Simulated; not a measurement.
# Bi4S4Cl4, r2SCAN: a self-consistent calculation at fixed positions

Program: an electronic-structure code (development build), plane waves with its own PAW datasets. The cell is a slab in vacuum. It was generated, and needn't be a real material.

## Input

Lengths are in Å, energies in eV and positions fractional. Keys for the starting density, mixing and convergence are left out.

```yaml
crystal:
  lattice:
    - [9.285877, 0.0, 0.0]
    - [0.01296, 3.960088, 0.0]
    - [0.0, 0.0, 18.053496]
  atoms:
    - { symbol: Bi, position: [0.170138, 0.292136, 0.240598] }
    - { symbol: Bi, position: [0.908606, 0.745926, 0.125558] }
    - { symbol: Bi, position: [0.36284, 0.361814, 0.036536] }
    - { symbol: Bi, position: [0.660932, 0.840253, 0.346775] }
    - { symbol: S, position: [0.031954, 0.284098, 0.101421] }
    - { symbol: S, position: [0.966183, 0.778624, 0.278076] }
    - { symbol: S, position: [0.507524, 0.382343, 0.317966] }
    - { symbol: S, position: [0.580916, 0.933913, 0.042906] }
    - { symbol: Cl, position: [0.822799, 0.171428, 0.393258] }
    - { symbol: Cl, position: [0.242886, 0.848562, 0.404812] }
    - { symbol: Cl, position: [0.687833, 0.257742, 0.162765] }
    - { symbol: Cl, position: [0.337374, 0.712501, 0.176144] }
kpoints:
  mp_grid: { grid: [2, 5, 1], shift: [0.5, 0.0, 0.0] }
magnetization:
  spin_polarized: false
scf:
  occupations: { method: fermi_dirac }
  lower_state_search: "off"
hamiltonian:
  pseudopotentials: { kind: paw }
  xc: r2scan
basis:
  ecutwfc: 500
```

## Result

- Free energy: -57600.2626 eV per cell, -4800.0219 eV per atom (its zero depends on the PAW datasets)
- Energy extrapolated to zero smearing: -57600.1784 eV per cell
- Valence electrons: 112
- k-points at the start of the run: 5
- Spin: not polarised

Electrons near each atom are the smooth valence density's integral over a sphere (radii in Å: Bi 1.40, S 1.32, Cl 1.28). The spheres may overlap, only waves up to 11 Å⁻¹ are summed, and the values aren't ionic charges.

| Atom | Electrons |
|---|---|
| Bi 1 | 12.56 |
| Bi 2 | 12.97 |
| Bi 3 | 12.59 |
| Bi 4 | 12.98 |
| S 5 | 5.70 |
| S 6 | 5.17 |
| S 7 | 5.32 |
| S 8 | 5.05 |
| Cl 9 | 6.44 |
| Cl 10 | 6.06 |
| Cl 11 | 6.19 |
| Cl 12 | 6.24 |

Long-wave Fourier components of the smooth valence density, as the integral over the cell of the density times exp(-iG·r), in electrons:

| h k l | d, Å | Re | Im |
|---|---|---|---|
| 0 0 1 | 18.053 | 19.4 | -76.7 |
| 1 0 0 | 9.286 | -0.43 | -0.64 |
| 0 0 2 | 9.027 | -11.5 | -9.12 |
| 1 0 1 | 8.258 | 1.48 | -14.4 |
| 1 0 -1 | 8.258 | -2.45 | -3.21 |
| 1 0 2 | 6.473 | -18.6 | -12.4 |
| 1 0 -2 | 6.473 | -3.58 | 9.66 |
| 0 0 3 | 6.018 | 11.4 | -20.6 |
| 1 0 3 | 5.050 | -8.99 | 6.11 |
| 1 0 -3 | 5.050 | -30.8 | -0.41 |
| 2 0 0 | 4.643 | -8.12 | 2.44 |
| 0 0 4 | 4.513 | -13.9 | -10.7 |
| 2 0 1 | 4.497 | 5.65 | 21.2 |
| 2 0 -1 | 4.497 | 15.5 | 8.07 |

This state isn't known to be the ground state.
